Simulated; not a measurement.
# O2Bi2F2Ca, r2SCAN: a self-consistent calculation at fixed positions

Program: an electronic-structure code (development build), plane waves with its own PAW datasets. The cell is a crystal's, with a point defect. It was generated, and needn't be a real material.

## Input

Lengths are in Å, energies in eV and positions fractional. Keys for the starting density, mixing and convergence are left out.

```yaml
crystal:
  lattice:
    - [2.647253, 2.778335, -0.099526]
    - [2.71164, -2.842722, 0.039108]
    - [0.153185, 0.3515, -13.882739]
  atoms:
    - { symbol: O, position: [0.238338, 0.245576, 0.994581] }
    - { symbol: O, position: [0.755158, 0.752732, 0.998391] }
    - { symbol: Bi, position: [0.264659, 0.78086, 0.90448] }
    - { symbol: Bi, position: [0.785271, 0.225933, 0.090005] }
    - { symbol: F, position: [0.232473, 0.247632, 0.501727] }
    - { symbol: F, position: [0.745176, 0.761963, 0.511478] }
    - { symbol: Ca, position: [0.721676, 0.278077, 0.405423] }
kpoints:
  mp_grid: { grid: [5, 5, 2], shift: [0.0, 0.0, 0.0] }
magnetization:
  spin_polarized: false
scf:
  occupations: { method: fermi_dirac }
  lower_state_search: "off"
hamiltonian:
  pseudopotentials: { kind: paw }
  xc: r2scan
basis:
  ecutwfc: 500
```

## Result

- Free energy: -29398.9812 eV per cell, -4199.8545 eV per atom (its zero depends on the PAW datasets)
- Energy extrapolated to zero smearing: -29398.9124 eV per cell
- Valence electrons: 66
- k-points at the start of the run: 26
- Spin: not polarised

Electrons near each atom are the smooth valence density's integral over a sphere (radii in Å: O 0.95, Bi 1.40, F 0.96, Ca 1.40). The spheres may overlap, only waves up to 11 Å⁻¹ are summed, and the values aren't ionic charges.

| Atom | Electrons |
|---|---|
| O 1 | 5.69 |
| O 2 | 5.65 |
| Bi 3 | 12.66 |
| Bi 4 | 12.73 |
| F 5 | 6.65 |
| F 6 | 6.62 |
| Ca 7 | 8.36 |

Long-wave Fourier components of the smooth valence density, as its integral over the cell times exp(-iG·r), in electrons:

| h k l | d, Å | Re | Im |
|---|---|---|---|
| 0 0 1 | 13.867 | 13.9 | -4.03 |
| 0 0 2 | 6.934 | 38.6 | 7.17 |
| 0 0 3 | 4.622 | -4.70 | -4.90 |
| 0 1 0 | 3.924 | 3.00 | -6.68 |
| 1 0 0 | 3.829 | 1.11 | 6.31 |
| 0 1 -1 | 3.794 | 17.7 | 4.18 |
| 0 1 1 | 3.757 | -10.9 | 5.99 |
| 1 0 1 | 3.740 | 15.7 | -6.24 |
| 1 0 -1 | 3.644 | -11.4 | -4.20 |
| 0 0 4 | 3.467 | 4.33 | 2.73 |
| 0 1 -2 | 3.442 | 11.0 | -2.25 |
| 1 0 2 | 3.427 | 12.4 | -0.72 |
| 0 1 2 | 3.388 | -7.94 | -3.57 |
| 1 0 -2 | 3.282 | -9.96 | 6.02 |

This state isn't known to be the ground state.
